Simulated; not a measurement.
# V7Te2Ni2, r2SCAN: a self-consistent calculation at fixed positions

Program: an electronic-structure code (development build), plane waves with its own PAW datasets. The cell is a known structure type with other elements put in, then strained and with its atoms displaced. It was generated, and needn't be a real material.

## Input

Lengths are in Å, energies in eV and positions fractional. Keys for the starting density, mixing and convergence are left out.

```yaml
crystal:
  lattice:
    - [-0.032601, 3.240316, 0.023932]
    - [6.636486, -1.655908, 4.061504]
    - [6.514048, 1.525554, -3.915432]
  atoms:
    - { symbol: V, position: [0.314151, 0.82395, 0.176905] }
    - { symbol: V, position: [0.943333, 0.12883, 0.247077] }
    - { symbol: V, position: [0.93304, 0.751458, 0.873038] }
    - { symbol: V, position: [0.577739, 0.737396, 0.555418] }
    - { symbol: V, position: [0.575501, 0.435917, 0.276076] }
    - { symbol: V, position: [0.749122, 0.102243, 0.625303] }
    - { symbol: V, position: [0.744618, 0.37291, 0.898045] }
    - { symbol: Te, position: [0.089323, 0.076077, 0.924763] }
    - { symbol: Te, position: [0.971269, 0.483343, 0.52115] }
    - { symbol: Ni, position: [0.257564, 0.984461, 0.501878] }
    - { symbol: Ni, position: [0.26448, 0.512839, 0.006968] }
kpoints:
  mp_grid: { grid: [6, 3, 3], shift: [0.5, 0.0, 0.5] }
magnetization:
  spin_polarized: false
scf:
  occupations: { method: fermi_dirac }
  lower_state_search: "off"
hamiltonian:
  pseudopotentials: { kind: paw }
  xc: r2scan
basis:
  ecutwfc: 500
```

## Result

- Free energy: -46097.6210 eV per cell, -4190.6928 eV per atom (its zero depends on the PAW datasets)
- Energy extrapolated to zero smearing: -46097.4084 eV per cell
- Valence electrons: 159
- k-points at the start of the run: 27
- Spin: not polarised

Electrons near each atom are the smooth valence density's integral over a sphere (radii in Å: V 1.40, Te 1.40, Ni 1.38). The spheres may overlap, only waves up to 11 Å⁻¹ are summed, and the values aren't ionic charges.

| Atom | Electrons |
|---|---|
| V 1 | 12.07 |
| V 2 | 12.18 |
| V 3 | 12.23 |
| V 4 | 12.19 |
| V 5 | 12.16 |
| V 6 | 12.39 |
| V 7 | 12.35 |
| Te 8 | 14.54 |
| Te 9 | 14.53 |
| Ni 10 | 18.31 |
| Ni 11 | 18.24 |

Long-wave Fourier components of the smooth valence density, as its integral over the cell times exp(-iG·r), in electrons:

| h k l | d, Å | Re | Im |
|---|---|---|---|
| 0 1 0 | 6.903 | 1.41 | 0.47 |
| 0 0 1 | 6.766 | 0.35 | 1.61 |
| 0 1 1 | 6.573 | -19.6 | 0.21 |
| 0 1 -1 | 3.999 | -14.3 | -6.56 |
| 0 2 1 | 3.880 | 0.48 | -3.21 |
| 0 1 2 | 3.807 | 0.90 | 0.76 |
| 0 2 0 | 3.451 | 29.4 | -1.94 |
| 0 0 2 | 3.383 | 30.9 | 2.26 |
| 0 2 2 | 3.287 | 24.5 | -1.54 |
| 1 -1 0 | 3.160 | -4.52 | -0.56 |
| 1 0 1 | 3.131 | -4.07 | -0.51 |
| 1 0 0 | 3.018 | 12.3 | -7.42 |
| 1 -1 1 | 2.987 | 16.2 | 5.52 |
| 1 -1 -1 | 2.754 | 7.72 | 7.81 |

This state isn't known to be the ground state.
